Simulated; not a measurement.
# La4Fe2F2O6, r2SCAN: a self-consistent calculation at fixed positions

Program: an electronic-structure code (development build), plane waves with its own PAW datasets. The cell is a known structure type with other elements put in, then strained and with its atoms displaced. It was generated, and needn't be a real material.

## Input

Lengths are in Å, energies in eV and positions fractional. Keys for the starting density, mixing and convergence are left out.

```yaml
crystal:
  lattice:
    - [3.829455, 0.035139, -0.025073]
    - [0.035139, 3.863881, -0.029572]
    - [-0.085436, -0.100765, 13.182511]
  atoms:
    - { symbol: La, position: [0.236813, 0.311041, 0.11582] }
    - { symbol: La, position: [0.729748, 0.734075, 0.865597] }
    - { symbol: La, position: [0.252417, 0.224714, 0.397529] }
    - { symbol: La, position: [0.75079, 0.717421, 0.595935] }
    - { symbol: Fe, position: [0.736558, 0.756655, 0.272562] }
    - { symbol: Fe, position: [0.227048, 0.275874, 0.720666] }
    - { symbol: F, position: [0.713454, 0.720206, 0.064345] }
    - { symbol: F, position: [0.230727, 0.261733, 0.932294] }
    - { symbol: O, position: [0.265253, 0.755874, 0.252072] }
    - { symbol: O, position: [0.753982, 0.279335, 0.249745] }
    - { symbol: O, position: [0.761487, 0.224194, 0.742973] }
    - { symbol: O, position: [0.223726, 0.793198, 0.752781] }
    - { symbol: O, position: [0.736914, 0.720995, 0.42833] }
    - { symbol: O, position: [0.264227, 0.200751, 0.583645] }
kpoints:
  mp_grid: { grid: [5, 5, 2], shift: [0.0, 0.0, 0.0] }
magnetization:
  spin_polarized: false
scf:
  occupations: { method: fermi_dirac, width: 0.0198 }
  lower_state_search: "off"
hamiltonian:
  pseudopotentials: { kind: paw }
  xc: r2scan
basis:
  ecutwfc: 500
```

## Result

- Free energy: -39077.2629 eV per cell, -2791.2331 eV per atom (its zero depends on the PAW datasets)
- Energy extrapolated to zero smearing: -39077.2563 eV per cell
- Valence electrons: 126
- k-points at the start of the run: 26
- Spin: not polarised

Electrons near each atom are the smooth valence density's integral over a sphere (radii in Å: La 1.40, Fe 1.40, F 0.96, O 0.95). The spheres may overlap, only waves up to 11 Å⁻¹ are summed, and the values aren't ionic charges.

| Atom | Electrons |
|---|---|
| La 1 | 8.21 |
| La 2 | 8.25 |
| La 3 | 8.21 |
| La 4 | 8.31 |
| Fe 5 | 16.61 |
| Fe 6 | 16.86 |
| F 7 | 6.73 |
| F 8 | 6.73 |
| O 9 | 5.77 |
| O 10 | 5.75 |
| O 11 | 5.78 |
| O 12 | 5.76 |
| O 13 | 5.70 |
| O 14 | 5.73 |

Long-wave Fourier components of the smooth valence density, as its integral over the cell times exp(-iG·r), in electrons:

| h k l | d, Å | Re | Im |
|---|---|---|---|
| 0 0 1 | 13.181 | -5.38 | 0.91 |
| 0 0 2 | 6.590 | -30.1 | -1.47 |
| 0 0 3 | 4.394 | 10.8 | -0.22 |
| 0 1 0 | 3.863 | -4.05 | 0.55 |
| 1 0 0 | 3.829 | -0.23 | 0.03 |
| 0 1 -1 | 3.722 | -24.0 | -1.43 |
| 0 1 1 | 3.692 | 17.3 | 1.67 |
| 1 0 -1 | 3.689 | -20.3 | -4.99 |
| 1 0 1 | 3.664 | 20.1 | 3.83 |
| 0 1 -2 | 3.355 | 6.81 | -2.71 |
| 1 0 -2 | 3.329 | 4.67 | 0.00 |
| 0 1 2 | 3.311 | -9.02 | 1.92 |
| 0 0 4 | 3.295 | 17.0 | -0.45 |
| 1 0 2 | 3.292 | -9.11 | -0.98 |

This state isn't known to be the ground state.
